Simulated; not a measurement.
# Mn2Br6Rb2, a composed functional: a self-consistent calculation at fixed positions

Program: an electronic-structure code (development build), plane waves with its own PAW datasets. The cell is strained, with displaced atoms. It was generated, and needn't be a real material.

## Input

Lengths are in Å, energies in eV and positions fractional. Keys for the starting density, mixing and convergence are left out.

```yaml
crystal:
  lattice:
    - [3.7812, 6.806819, -0.123763]
    - [-3.783265, 6.808011, -0.049051]
    - [-0.062754, -0.083805, 6.460501]
  atoms:
    - { symbol: Mn, position: [0.984239, 0.99496, 0.984054] }
    - { symbol: Mn, position: [0.023341, 0.978911, 0.524556] }
    - { symbol: Br, position: [0.17164, 0.191426, 0.241475] }
    - { symbol: Br, position: [0.868487, 0.335229, 0.725733] }
    - { symbol: Br, position: [0.670446, 0.180644, 0.208732] }
    - { symbol: Br, position: [0.865883, 0.842043, 0.750005] }
    - { symbol: Br, position: [0.149924, 0.713848, 0.224738] }
    - { symbol: Br, position: [0.324644, 0.823051, 0.718403] }
    - { symbol: Rb, position: [0.355562, 0.346365, 0.762159] }
    - { symbol: Rb, position: [0.68785, 0.672016, 0.279078] }
kpoints:
  mp_grid: { grid: [3, 3, 3], shift: [0.0, 0.0, 0.0] }
magnetization:
  spin_polarized: false
scf:
  occupations: { method: fermi_dirac, width: 0.0477 }
  lower_state_search: "off"
hamiltonian:
  pseudopotentials: { kind: paw }
  xc: { exchange: r2scan, correlation: pbesol }
basis:
  ecutwfc: 500
```

## Result

- Free energy: -31188.1315 eV per cell, -3118.8131 eV per atom (its zero depends on the PAW datasets)
- Energy extrapolated to zero smearing: -31188.1246 eV per cell
- Valence electrons: 90
- k-points at the start of the run: 14
- Spin: not polarised

Electrons near each atom are the smooth valence density's integral over a sphere (radii in Å: Mn 1.40, Br 1.40, Rb 1.40). The spheres may overlap, only waves up to 11 Å⁻¹ are summed, and the values aren't ionic charges.

| Atom | Electrons |
|---|---|
| Mn 1 | 14.16 |
| Mn 2 | 14.13 |
| Br 3 | 6.07 |
| Br 4 | 6.09 |
| Br 5 | 6.11 |
| Br 6 | 6.22 |
| Br 7 | 6.18 |
| Br 8 | 6.19 |
| Rb 9 | 7.44 |
| Rb 10 | 7.44 |

Long-wave Fourier components of the smooth valence density, as its integral over the cell times exp(-iG·r), in electrons:

| h k l | d, Å | Re | Im |
|---|---|---|---|
| 1 1 0 | 6.806 | 27.6 | 2.91 |
| 0 1 0 | 6.613 | 25.7 | 2.52 |
| 1 0 0 | 6.609 | 28.5 | -1.02 |
| 0 0 1 | 6.458 | 0.05 | 3.54 |
| 1 1 -1 | 4.746 | 4.03 | 0.56 |
| 1 0 -1 | 4.689 | -3.39 | -0.99 |
| 0 1 1 | 4.631 | 2.52 | -1.36 |
| 1 1 1 | 4.626 | -2.30 | 11.6 |
| 0 1 -1 | 4.610 | -0.78 | -5.64 |
| 1 0 1 | 4.552 | 3.77 | 5.35 |
| 1 2 0 | 3.892 | 26.1 | 6.39 |
| 2 1 0 | 3.890 | 24.9 | -2.19 |
| 1 -1 0 | 3.782 | 25.4 | -4.38 |
| 2 2 0 | 3.403 | 7.79 | 7.93 |

This state isn't known to be the ground state.
